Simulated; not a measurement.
# TmGe, PBE: a self-consistent calculation at fixed positions

Program: an electronic-structure code (development build), plane waves with its own PAW datasets. The cell is a known structure type with other elements put in, then strained and with its atoms displaced. It was generated, and needn't be a real material.

## Input

Lengths are in Å, energies in eV and positions fractional. Keys for the starting density, mixing and convergence are left out.

```yaml
crystal:
  lattice:
    - [3.468075, -0.033849, 0.032475]
    - [-0.033849, 3.401014, 0.106546]
    - [0.032475, 0.106546, 3.448197]
  atoms:
    - { symbol: Tm, position: [0.45349, 0.514453, 0.528322] }
    - { symbol: Ge, position: [0.012003, 0.029301, 0.093676] }
kpoints:
  mp_grid: { grid: [5, 5, 5], shift: [0.5, 0.5, 0.0] }
magnetization:
  spin_polarized: false
scf:
  occupations: { method: fermi_dirac }
  lower_state_search: "off"
hamiltonian:
  pseudopotentials: { kind: paw }
  xc: pbe
basis:
  ecutwfc: 420
```

## Result

- Free energy: -17207.3150 eV per cell, -8603.6575 eV per atom (its zero depends on the PAW datasets)
- Energy extrapolated to zero smearing: -17207.1596 eV per cell
- Valence electrons: 37
- k-points at the start of the run: 63
- Spin: not polarised

Electrons near each atom are the smooth valence density's integral over a sphere (radii in Å: Tm 1.40, Ge 1.40). The spheres may overlap, only waves up to 11 Å⁻¹ are summed, and the values aren't ionic charges.

| Atom | Electrons |
|---|---|
| Tm 1 | 21.04 |
| Ge 2 | 13.01 |

Long-wave Fourier components of the smooth valence density, as the integral over the cell of the density times exp(-iG·r), in electrons:

| h k l | d, Å | Re | Im |
|---|---|---|---|
| 1 0 0 | 3.467 | -5.85 | -5.74 |
| 0 0 1 | 3.443 | -8.04 | -2.84 |
| 0 1 0 | 3.396 | -6.58 | -0.38 |
| 0 1 1 | 2.497 | 19.7 | -9.74 |
| 1 0 1 | 2.467 | 20.5 | -3.68 |
| 1 -1 0 | 2.451 | 21.3 | 6.07 |
| 1 0 -1 | 2.419 | 19.5 | 10.3 |
| 1 1 0 | 2.401 | 21.4 | 0.57 |
| 0 1 -1 | 2.345 | 20.8 | 4.39 |
| 1 -1 -1 | 2.027 | -4.41 | -1.60 |
| 1 1 1 | 2.025 | -7.01 | -5.75 |
| 1 -1 1 | 1.968 | -4.96 | -5.63 |
| 1 1 -1 | 1.918 | -3.82 | -1.90 |
| 2 0 0 | 1.734 | 14.7 | 4.52 |

This state isn't known to be the ground state. Spin polarisation was switched off, and a magnetic state may lie much lower.
